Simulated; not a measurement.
# KCuF3, a composed functional: a self-consistent calculation at fixed positions

Program: an electronic-structure code (development build), plane waves with its own PAW datasets. The cell is a known structure type with other elements put in, at an estimated volume. It was generated, and needn't be a real material.

## Input

Lengths are in Å, energies in eV and positions fractional. Keys for the starting density, mixing and convergence are left out.

```yaml
crystal:
  lattice:
    - [4.063201, 0.0, 0.0]
    - [0.0, 4.063201, 0.0]
    - [0.0, 0.0, 4.063201]
  atoms:
    - { symbol: K, position: [0.0, 0.0, 0.0], spin: 0.0 }
    - { symbol: Cu, position: [0.5, 0.5, 0.5], spin: 1.0 }
    - { symbol: F, position: [0.5, 0.5, 0.0], spin: 0.0 }
    - { symbol: F, position: [0.0, 0.5, 0.5], spin: 0.0 }
    - { symbol: F, position: [0.5, 0.0, 0.5], spin: 0.0 }
kpoints:
  mp_grid: { grid: [5, 5, 5], shift: [0, 0, 0] }
magnetization:
  spin_polarized: true
scf:
  occupations: { method: fermi_dirac }
hamiltonian:
  pseudopotentials: { kind: paw }
  xc:
    exchange: pbe
    correlation: pbe
    exx: { coeff: 0.366, omega: 0.295 }
basis:
  ecutwfc: 420
```

## Result

- Free energy: -10589.9968 eV per cell, -2117.9994 eV per atom (its zero depends on the PAW datasets)
- Energy extrapolated to zero smearing: -10589.9968 eV per cell
- Valence electrons: 49
- k-points at the start of the run: 10
- Spin: collinear
- Total spin moment of the cell: about 1.0 μB

Electrons near each atom are the smooth valence density's integral over a sphere (radii in Å: K 1.40, Cu 1.40, F 0.96). The spheres may overlap, only waves up to 11 Å⁻¹ are summed, and the values aren't ionic charges. The spin moments are the program's own, from other spheres that don't overlap.

| Atom | Electrons | Spin moment, μB |
|---|---|---|
| K 1 | 7.85 | 0.00 |
| Cu 2 | 18.50 | 0.90 |
| F 3 | 6.79 | 0.02 |
| F 4 | 6.79 | 0.02 |
| F 5 | 6.78 | 0.06 |

Long-wave Fourier components of the smooth valence density, as the integral over the cell of the density times exp(-iG·r), in electrons:

| h k l | d, Å | Re | Im |
|---|---|---|---|
| 0 0 1 | 4.063 | -15.8 | 0.00 |
| 0 1 0 | 4.063 | -15.9 | 0.00 |
| 1 0 0 | 4.063 | -15.8 | 0.00 |
| 0 1 1 | 2.873 | 13.5 | 0.00 |
| 0 1 -1 | 2.873 | 13.5 | 0.00 |
| 1 0 1 | 2.873 | 13.4 | 0.00 |
| 1 0 -1 | 2.873 | 13.4 | 0.00 |
| 1 1 0 | 2.873 | 13.5 | 0.00 |
| 1 -1 0 | 2.873 | 13.5 | 0.00 |
| 1 1 1 | 2.346 | 5.23 | 0.00 |
| 1 1 -1 | 2.346 | 5.23 | 0.00 |
| 1 -1 1 | 2.346 | 5.23 | 0.00 |
| 1 -1 -1 | 2.346 | 5.23 | 0.00 |
| 0 0 2 | 2.032 | 26.8 | 0.00 |

This state isn't known to be the ground state.
